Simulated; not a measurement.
# La6Sb2O6, PBE: a self-consistent calculation at fixed positions

Program: an electronic-structure code (development build), plane waves with its own PAW datasets. The cell is disordered. It was generated, and needn't be a real material.

## Input

Lengths are in Å, energies in eV and positions fractional. Keys for the starting density, mixing and convergence are left out.

```yaml
crystal:
  lattice:
    - [7.616698, 0.979612, 0.819855]
    - [0.014683, 6.255995, -1.515672]
    - [-0.862535, 1.067352, 6.63559]
  atoms:
    - { symbol: La, position: [0.369129, 0.236621, 0.151196] }
    - { symbol: La, position: [0.994238, 0.402626, 0.5603] }
    - { symbol: La, position: [0.589804, 0.713094, 0.021569] }
    - { symbol: La, position: [0.938464, 0.999228, 0.184607] }
    - { symbol: La, position: [0.550421, 0.32167, 0.630071] }
    - { symbol: La, position: [0.298812, 0.748915, 0.430499] }
    - { symbol: Sb, position: [0.157523, 0.035903, 0.80223] }
    - { symbol: Sb, position: [0.212165, 0.626885, 0.888661] }
    - { symbol: O, position: [0.621183, 0.994769, 0.358172] }
    - { symbol: O, position: [0.622511, 0.73848, 0.582561] }
    - { symbol: O, position: [0.755159, 0.640095, 0.363816] }
    - { symbol: O, position: [0.702327, 0.323547, 0.117076] }
    - { symbol: O, position: [0.450019, 0.964426, 0.751696] }
    - { symbol: O, position: [0.896747, 0.45804, 0.181659] }
kpoints:
  mp_grid: { grid: [3, 3, 3], shift: [0.5, 0.5, 0.5] }
magnetization:
  spin_polarized: false
scf:
  occupations: { method: fermi_dirac }
  lower_state_search: "off"
hamiltonian:
  pseudopotentials: { kind: paw }
  xc: pbe
basis:
  ecutwfc: 420
```

## Result

- Free energy: -53871.4359 eV per cell, -3847.9597 eV per atom (its zero depends on the PAW datasets)
- Energy extrapolated to zero smearing: -53871.2544 eV per cell
- Valence electrons: 132
- k-points at the start of the run: 14
- Spin: not polarised

Electrons near each atom are the smooth valence density's integral over a sphere (radii in Å: La 1.40, Sb 1.40, O 0.95). The spheres may overlap, only waves up to 11 Å⁻¹ are summed, and the values aren't ionic charges.

| Atom | Electrons |
|---|---|
| La 1 | 8.22 |
| La 2 | 8.23 |
| La 3 | 8.17 |
| La 4 | 8.17 |
| La 5 | 8.14 |
| La 6 | 8.25 |
| Sb 7 | 13.25 |
| Sb 8 | 13.26 |
| O 9 | 5.45 |
| O 10 | 5.38 |
| O 11 | 5.38 |
| O 12 | 5.43 |
| O 13 | 5.50 |
| O 14 | 5.37 |

Long-wave Fourier components of the smooth valence density, as its integral over the cell times exp(-iG·r), in electrons:

| h k l | d, Å | Re | Im |
|---|---|---|---|
| 1 0 0 | 7.684 | -7.89 | -7.66 |
| 0 0 1 | 6.755 | 3.98 | 1.54 |
| 0 1 0 | 6.385 | -0.59 | 7.09 |
| 1 1 0 | 5.173 | 0.97 | -13.9 |
| 1 0 1 | 5.089 | 29.0 | -11.5 |
| 1 0 -1 | 5.058 | -20.2 | -8.39 |
| 0 1 -1 | 4.832 | 5.49 | -5.93 |
| 1 -1 0 | 4.684 | -7.06 | -2.83 |
| 0 1 1 | 4.469 | -2.77 | 2.79 |
| 1 1 -1 | 4.230 | 3.87 | -0.50 |
| 1 1 1 | 3.995 | 16.2 | 8.85 |
| 1 -1 1 | 3.964 | 5.83 | -5.69 |
| 2 0 0 | 3.842 | -5.50 | -14.8 |
| 1 -1 -1 | 3.744 | 2.83 | -0.69 |

This state isn't known to be the ground state.
